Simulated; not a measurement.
# Zr2Se, r2SCAN: a self-consistent calculation at fixed positions

Program: an electronic-structure code (development build), plane waves with its own PAW datasets. The cell is a known structure type with other elements put in, at an estimated volume. It was generated, and needn't be a real material.

## Input

Lengths are in Å, energies in eV and positions fractional. Keys for the starting density, mixing and convergence are left out.

```yaml
crystal:
  lattice:
    - [0.0, 3.195674, 3.195674]
    - [3.195674, 0.0, 3.195674]
    - [3.195674, 3.195674, 0.0]
  atoms:
    - { symbol: Zr, position: [0.25, 0.25, 0.25] }
    - { symbol: Zr, position: [0.75, 0.75, 0.75] }
    - { symbol: Se, position: [0.0, 0.0, 0.0] }
kpoints:
  mp_grid: { grid: [5, 5, 5], shift: [0.0, 0.0, 0.0] }
magnetization:
  spin_polarized: false
scf:
  occupations: { method: gaussian, width: 0.1326 }
  lower_state_search: "off"
hamiltonian:
  pseudopotentials: { kind: paw }
  xc: r2scan
basis:
  ecutwfc: 500
```

## Result

- Free energy: -13869.8786 eV per cell, -4623.2929 eV per atom (its zero depends on the PAW datasets)
- Energy extrapolated to zero smearing: -13869.8729 eV per cell
- Valence electrons: 40
- k-points at the start of the run: 10
- Spin: not polarised

Electrons near each atom are the smooth valence density's integral over a sphere (radii in Å: Zr 1.40, Se 1.40). The spheres may overlap, only waves up to 11 Å⁻¹ are summed, and the values aren't ionic charges.

| Atom | Electrons |
|---|---|
| Zr 1 | 10.14 |
| Zr 2 | 10.14 |
| Se 3 | 15.42 |

Long-wave Fourier components of the smooth valence density, as its integral over the cell times exp(-iG·r), in electrons:

| h k l | d, Å | Re | Im |
|---|---|---|---|
| 0 1 0 | 3.690 | 12.2 | 0.00 |
| 1 0 0 | 3.690 | 12.2 | 0.00 |
| 0 0 1 | 3.690 | 12.2 | 0.00 |
| 1 1 1 | 3.690 | 12.2 | 0.00 |
| 0 1 1 | 3.196 | -1.39 | 0.00 |
| 1 0 1 | 3.196 | -1.39 | 0.00 |
| 1 1 0 | 3.196 | -1.39 | 0.00 |
| 0 1 -1 | 2.260 | 16.7 | 0.00 |
| 1 0 -1 | 2.260 | 16.7 | 0.00 |
| 1 2 1 | 2.260 | 16.7 | 0.00 |
| 1 -1 0 | 2.260 | 16.7 | 0.00 |
| 2 1 1 | 2.260 | 16.7 | 0.00 |
| 1 1 2 | 2.260 | 16.7 | 0.00 |
| 0 2 1 | 1.927 | 7.39 | 0.00 |

This state isn't known to be the ground state.
